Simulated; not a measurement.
# La2GeMgO5P, r2SCAN50: a self-consistent calculation at fixed positions

Program: an electronic-structure code (development build), plane waves with its own PAW datasets. The cell is a crystal's, with a point defect. It was generated, and needn't be a real material.

## Input

Lengths are in Å, energies in eV and positions fractional. Keys for the starting density, mixing and convergence are left out.

```yaml
crystal:
  lattice:
    - [2.755856, 1.607424, 4.581632]
    - [-2.856197, 1.65243, 4.627757]
    - [-0.011194, -3.239805, 4.597514]
  atoms:
    - { symbol: La, position: [0.764899, 0.777632, 0.730834] }
    - { symbol: Ge, position: [0.514257, 0.517516, 0.465356] }
    - { symbol: Mg, position: [0.937543, 0.996474, 0.995404] }
    - { symbol: O, position: [0.691173, 0.258592, 0.791067] }
    - { symbol: P, position: [0.77711, 0.697996, 0.277416] }
    - { symbol: O, position: [0.25477, 0.760639, 0.694455] }
    - { symbol: O, position: [0.211974, 0.311156, 0.765105] }
    - { symbol: O, position: [0.716092, 0.231715, 0.306778] }
    - { symbol: O, position: [0.337924, 0.744733, 0.187021] }
    - { symbol: La, position: [0.231352, 0.283056, 0.227009] }
kpoints:
  mp_grid: { grid: [2, 2, 2], shift: [0, 0, 0] }
magnetization:
  spin_polarized: false
scf:
  occupations: { method: fermi_dirac, width: 0.0291 }
hamiltonian:
  pseudopotentials: { kind: paw }
  xc: r2scan50
basis:
  ecutwfc: 500
```

## Result

The hybrid ran on the mesh above. Its free energy and density were then corrected to a 4×4×4 mesh, by adding the change that an r2SCAN run showed between the two meshes.

- Free energy: -22356.3373 eV per cell, -2235.6337 eV per atom (its zero depends on the PAW datasets)
- Valence electrons: 81
- k-points at the start of the run: 8
- Spin: not polarised

Electrons near each atom are the smooth valence density's integral over a sphere (radii in Å: La 1.40, Ge 1.40, Mg 1.40, O 0.95, P 1.39). The spheres may overlap, only waves up to 11 Å⁻¹ are summed, and the values aren't ionic charges.

| Atom | Electrons |
|---|---|
| La 1 | 8.10 |
| Ge 2 | 15.00 |
| Mg 3 | 10.32 |
| O 4 | 5.83 |
| P 5 | 6.11 |
| O 6 | 5.78 |
| O 7 | 5.73 |
| O 8 | 5.83 |
| O 9 | 5.78 |
| La 10 | 8.13 |

Long-wave Fourier components of the smooth valence density, as its integral over the cell times exp(-iG·r), in electrons:

| h k l | d, Å | Re | Im |
|---|---|---|---|
| 0 1 0 | 4.637 | -5.95 | -0.34 |
| 1 1 1 | 4.602 | -9.05 | 1.34 |
| 0 0 1 | 4.588 | -2.97 | 0.24 |
| 1 0 0 | 4.540 | -6.53 | 2.63 |
| 1 1 0 | 3.984 | 18.0 | 3.65 |
| 0 1 1 | 3.980 | 14.4 | 0.66 |
| 1 0 1 | 3.964 | 14.4 | 3.87 |
| 1 2 1 | 2.842 | 17.2 | 0.99 |
| 0 1 -1 | 2.829 | 16.1 | -4.03 |
| 1 1 2 | 2.812 | 11.6 | 3.08 |
| 1 -1 0 | 2.805 | 11.1 | 5.76 |
| 2 1 1 | 2.791 | 15.6 | 7.19 |
| 1 0 -1 | 2.791 | 14.5 | -4.34 |
| 1 2 0 | 2.422 | 5.03 | 7.89 |

This state isn't known to be the ground state.
